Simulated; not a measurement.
# Pt3In3Gd3, a composed functional +U: a self-consistent calculation at fixed positions

Program: an electronic-structure code (development build), plane waves with its own PAW datasets. The cell matches entry 1523607 of the Crystallography Open Database, at 0.973 times its volume per atom.

## Input

Lengths are in Å, energies in eV and positions fractional. Keys for the starting density, mixing and convergence are left out.

```yaml
crystal:
  lattice:
    - [7.50490843, 0.0, 0.0]
    - [-3.75245422, 6.49944097, 0.0]
    - [0.0, 0.0, 3.88178084]
  atoms:
    - { symbol: Pt, position: [0.0, 0.0, 0.5] }
    - { symbol: In, position: [0.245, 0.0, 0.0] }
    - { symbol: In, position: [0.755, 0.755, 0.0] }
    - { symbol: In, position: [0.0, 0.245, 0.0] }
    - { symbol: Gd, position: [0.585, 0.0, 0.5] }
    - { symbol: Gd, position: [0.415, 0.415, 0.5] }
    - { symbol: Gd, position: [0.0, 0.585, 0.5] }
    - { symbol: Pt, position: [0.3333, 0.6667, 0.0] }
    - { symbol: Pt, position: [0.6667, 0.3333, 0.0] }
kpoints:
  mp_grid: { grid: [3, 3, 5], shift: [0.0, 0.0, 0.5] }
magnetization:
  spin_polarized: false
scf:
  occupations: { method: fermi_dirac, width: 0.0315 }
hamiltonian:
  pseudopotentials: { kind: paw }
  xc: { exchange: { pbe: 0.14, b88: 0.86 }, correlation: pbe }
  hubbard:
    projectors: all-electron-ortho-atomic
    sites: [{ species: Gd, l: f, u_eff: 2.3 }]
basis:
  ecutwfc: 420
```

## Result

- Free energy: -82573.5887 eV per cell, -9174.8432 eV per atom (its zero depends on the PAW datasets)
- Energy extrapolated to zero smearing: -82573.5718 eV per cell
- Valence electrons: 147
- k-points at the start of the run: 23 (the crystal's symmetry wasn't imposed)
- Spin: not polarised

Electrons near each atom are the smooth valence density's integral over a sphere (radii in Å: Pt 1.40, In 1.40, Gd 1.40). The spheres may overlap, only waves up to 11 Å⁻¹ are summed, and the values aren't ionic charges.

| Atom | Electrons |
|---|---|
| Pt 1 | 17.23 |
| In 2 | 11.69 |
| In 3 | 11.69 |
| In 4 | 11.69 |
| Gd 5 | 15.97 |
| Gd 6 | 15.97 |
| Gd 7 | 15.97 |
| Pt 8 | 17.07 |
| Pt 9 | 17.07 |

Eigenvalues of the Hubbard occupation matrices (for one spin):

- Gd 5 4f: 0.00 0.01 0.01 0.93 0.94 0.97 0.97
- Gd 6 4f: 0.00 0.01 0.01 0.93 0.94 0.96 0.97
- Gd 7 4f: 0.00 0.01 0.01 0.93 0.94 0.97 0.97

Long-wave Fourier components of the smooth valence density, as its integral over the cell times exp(-iG·r), in electrons:

| h k l | d, Å | Re | Im |
|---|---|---|---|
| 1 -1 0 | 6.499 | 0.71 | 0.00 |
| 1 0 0 | 6.499 | 0.73 | 0.00 |
| 0 1 0 | 6.499 | 0.73 | 0.00 |
| 0 0 1 | 3.882 | 2.65 | 0.00 |
| 2 -1 0 | 3.752 | 15.1 | -6.22 |
| 1 -2 0 | 3.752 | 15.1 | 6.22 |
| 1 1 0 | 3.752 | 15.1 | 6.22 |
| 1 -1 1 | 3.333 | -6.88 | 0.00 |
| 1 -1 -1 | 3.333 | -6.88 | 0.00 |
| 1 0 1 | 3.333 | -6.86 | 0.00 |
| 1 0 -1 | 3.333 | -6.87 | 0.00 |
| 0 1 1 | 3.333 | -6.86 | 0.00 |
| 0 1 -1 | 3.333 | -6.87 | 0.00 |
| 2 -2 0 | 3.250 | 14.1 | 0.00 |

This state isn't known to be the ground state.
